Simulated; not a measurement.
# BaTiO3, a composed functional: a self-consistent calculation at fixed positions

Program: an electronic-structure code (development build), plane waves with its own PAW datasets. The cell matches entry 9014492 of the Crystallography Open Database, at 1.010 times its volume per atom.

## Input

Lengths are in Å, energies in eV and positions fractional. Keys for the starting density, mixing and convergence are left out.

```yaml
crystal:
  lattice:
    - [-3.9961338, 0.0, 0.0]
    - [0.0, -2.84674868, 2.85683232]
    - [0.0, 2.84674868, 2.85683232]
  atoms:
    - { symbol: Ba, position: [0.0, 0.0, 0.0], spin: 0.0 }
    - { symbol: Ti, position: [0.5, 0.517, 0.517], spin: 1.0 }
    - { symbol: O, position: [0.0, 0.489, 0.489], spin: 0.0 }
    - { symbol: O, position: [0.5, 0.99233, 0.50453], spin: 0.0 }
    - { symbol: O, position: [0.5, 0.50453, 0.99233], spin: 0.0 }
kpoints:
  mp_grid: { grid: [3, 3, 3], shift: [0, 0, 0] }
magnetization:
  spin_polarized: true
scf:
  occupations: { method: fermi_dirac }
hamiltonian:
  pseudopotentials: { kind: paw }
  xc:
    exchange: pbe
    correlation: pbe
    exx: { coeff: 0.428, omega: 0.141 }
basis:
  ecutwfc: 420
```

## Result

The hybrid ran on the mesh above. Its free energy and density were then corrected to a 5×5×5 mesh, by adding the change that a PBE run showed between the two meshes.

- Free energy: -10166.6172 eV per cell, -2033.3234 eV per atom (its zero depends on the PAW datasets)
- Valence electrons: 40
- k-points at the start of the run: 8
- Spin: collinear, with every site's spin moment under 0.01 μB

Electrons near each atom are the smooth valence density's integral over a sphere (radii in Å: Ba 1.40, Ti 1.40, O 0.95). The spheres may overlap, only waves up to 11 Å⁻¹ are summed, and the values aren't ionic charges.

| Atom | Electrons |
|---|---|
| Ba 1 | 7.41 |
| Ti 2 | 11.53 |
| O 3 | 5.77 |
| O 4 | 5.77 |
| O 5 | 5.77 |

Long-wave Fourier components of the smooth valence density, as its integral over the cell times exp(-iG·r), in electrons:

| h k l | d, Å | Re | Im |
|---|---|---|---|
| 0 0 1 | 4.033 | -8.40 | 0.97 |
| 0 1 0 | 4.033 | -8.40 | 0.97 |
| 1 0 0 | 3.996 | -8.44 | 0.00 |
| 0 1 1 | 2.857 | 5.23 | -1.04 |
| 0 1 -1 | 2.847 | 5.42 | 0.00 |
| 1 0 1 | 2.839 | 5.34 | -1.38 |
| 1 0 -1 | 2.839 | 5.34 | 1.38 |
| 1 1 0 | 2.839 | 5.34 | -1.38 |
| 1 -1 0 | 2.839 | 5.34 | 1.38 |
| 1 1 1 | 2.324 | 7.40 | 1.87 |
| 1 -1 -1 | 2.324 | 7.40 | -1.87 |
| 1 1 -1 | 2.319 | 7.26 | 0.00 |
| 1 -1 1 | 2.319 | 7.26 | 0.00 |
| 0 0 2 | 2.017 | 14.8 | -0.43 |

This state isn't known to be the ground state.
